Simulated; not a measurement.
# AlTe, r2SCAN: a self-consistent calculation at fixed positions

Program: an electronic-structure code (development build), plane waves with its own PAW datasets. The cell is a known structure type with other elements put in, then strained and with its atoms displaced. It was generated, and needn't be a real material.

## Input

Lengths are in Å, energies in eV and positions fractional. Keys for the starting density, mixing and convergence are left out.

```yaml
crystal:
  lattice:
    - [0.072132, 2.9666, 2.622023]
    - [3.019657, -0.00728, 2.701434]
    - [2.931035, 2.957389, 0.081342]
  atoms:
    - { symbol: Al, position: [0.120301, 0.96376, 0.948801] }
    - { symbol: Te, position: [0.471837, 0.448067, 0.537155] }
kpoints:
  mp_grid: { grid: [6, 5, 6], shift: [0.5, 0.5, 0.5] }
magnetization:
  spin_polarized: false
scf:
  occupations: { method: fermi_dirac }
  lower_state_search: "off"
hamiltonian:
  pseudopotentials: { kind: paw }
  xc: r2scan
basis:
  ecutwfc: 500
```

## Result

- Free energy: -7534.3034 eV per cell, -3767.1517 eV per atom (its zero depends on the PAW datasets)
- Energy extrapolated to zero smearing: -7534.2903 eV per cell
- Valence electrons: 19
- k-points at the start of the run: 90
- Spin: not polarised

Electrons near each atom are the smooth valence density's integral over a sphere (radii in Å: Al 1.40, Te 1.40). The spheres may overlap, only waves up to 11 Å⁻¹ are summed, and the values aren't ionic charges.

| Atom | Electrons |
|---|---|
| Al 1 | 2.29 |
| Te 2 | 14.41 |

Long-wave Fourier components of the smooth valence density, as its integral over the cell times exp(-iG·r), in electrons:

| h k l | d, Å | Re | Im |
|---|---|---|---|
| 0 1 0 | 3.336 | -9.05 | -3.15 |
| 1 1 1 | 3.326 | -9.19 | -2.89 |
| 1 0 0 | 3.206 | -9.33 | -2.18 |
| 0 0 1 | 3.193 | -9.07 | 2.50 |
| 1 0 1 | 2.966 | 9.74 | -0.71 |
| 0 1 1 | 2.935 | 9.59 | 1.08 |
| 1 1 0 | 2.618 | 7.35 | 3.93 |
| 1 -1 0 | 2.092 | 6.23 | -0.89 |
| 1 1 2 | 2.080 | 6.22 | 0.22 |
| 1 2 1 | 2.013 | 4.77 | 3.33 |
| 2 1 1 | 1.964 | 5.08 | 2.61 |
| 0 1 -1 | 1.962 | 4.70 | 3.06 |
| 1 0 -1 | 1.900 | 4.93 | 2.32 |
| 0 2 1 | 1.785 | -4.68 | -2.22 |

This state isn't known to be the ground state.
